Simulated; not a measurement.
# LiInAg2, a composed functional: a self-consistent calculation at fixed positions

Program: an electronic-structure code (development build), plane waves with its own PAW datasets. The cell is a known structure type with other elements put in, then strained and with its atoms displaced. It was generated, and needn't be a real material.

## Input

Lengths are in Å, energies in eV and positions fractional. Keys for the starting density, mixing and convergence are left out.

```yaml
crystal:
  lattice:
    - [0.004959, 3.394911, 3.398193]
    - [3.393621, 0.004241, 3.398911]
    - [3.394433, 3.396441, 0.003428]
  atoms:
    - { symbol: Li, position: [0.732952, 0.780761, 0.758848] }
    - { symbol: In, position: [0.280084, 0.241693, 0.266217] }
    - { symbol: Ag, position: [0.512734, 0.478725, 0.517656] }
    - { symbol: Ag, position: [0.029818, 0.006897, 0.980197] }
kpoints:
  mp_grid: { grid: [5, 5, 5], shift: [0.0, 0.0, 0.0] }
magnetization:
  spin_polarized: false
scf:
  occupations: { method: fermi_dirac }
  lower_state_search: "off"
hamiltonian:
  pseudopotentials: { kind: paw }
  xc:
    exchange: { pbe: { weight: 1.0, kappa: 0.668, mu: 0.1359 } }
    correlation: lda
basis:
  ecutwfc: 420
```

## Result

- Free energy: -20938.6820 eV per cell, -5234.6705 eV per atom (its zero depends on the PAW datasets)
- Energy extrapolated to zero smearing: -20938.6636 eV per cell
- Valence electrons: 54
- k-points at the start of the run: 63
- Spin: not polarised

Electrons near each atom are the smooth valence density's integral over a sphere (radii in Å: Li 1.40, In 1.40, Ag 1.40). The spheres may overlap, only waves up to 11 Å⁻¹ are summed, and the values aren't ionic charges.

| Atom | Electrons |
|---|---|
| Li 1 | 2.60 |
| In 2 | 11.48 |
| Ag 3 | 18.04 |
| Ag 4 | 18.04 |

Long-wave Fourier components of the smooth valence density, as the integral over the cell of the density times exp(-iG·r), in electrons:

| h k l | d, Å | Re | Im |
|---|---|---|---|
| 1 1 1 | 3.924 | 1.82 | 6.13 |
| 0 0 1 | 3.919 | -0.84 | -3.56 |
| 0 1 0 | 3.917 | 1.02 | -9.74 |
| 1 0 0 | 3.916 | -2.18 | -8.52 |
| 1 1 0 | 3.397 | 16.8 | -1.09 |
| 1 0 1 | 3.394 | 17.2 | -1.18 |
| 0 1 1 | 3.392 | 17.1 | 2.35 |
| 2 1 1 | 2.402 | 27.3 | -6.97 |
| 1 2 1 | 2.401 | 28.1 | -2.40 |
| 1 1 2 | 2.401 | 27.9 | -3.86 |
| 0 1 -1 | 2.400 | 27.8 | 1.48 |
| 1 0 -1 | 2.399 | 27.8 | -3.12 |
| 1 -1 0 | 2.397 | 27.7 | -4.64 |
| 2 2 1 | 2.049 | -1.95 | -5.93 |

This state isn't known to be the ground state.
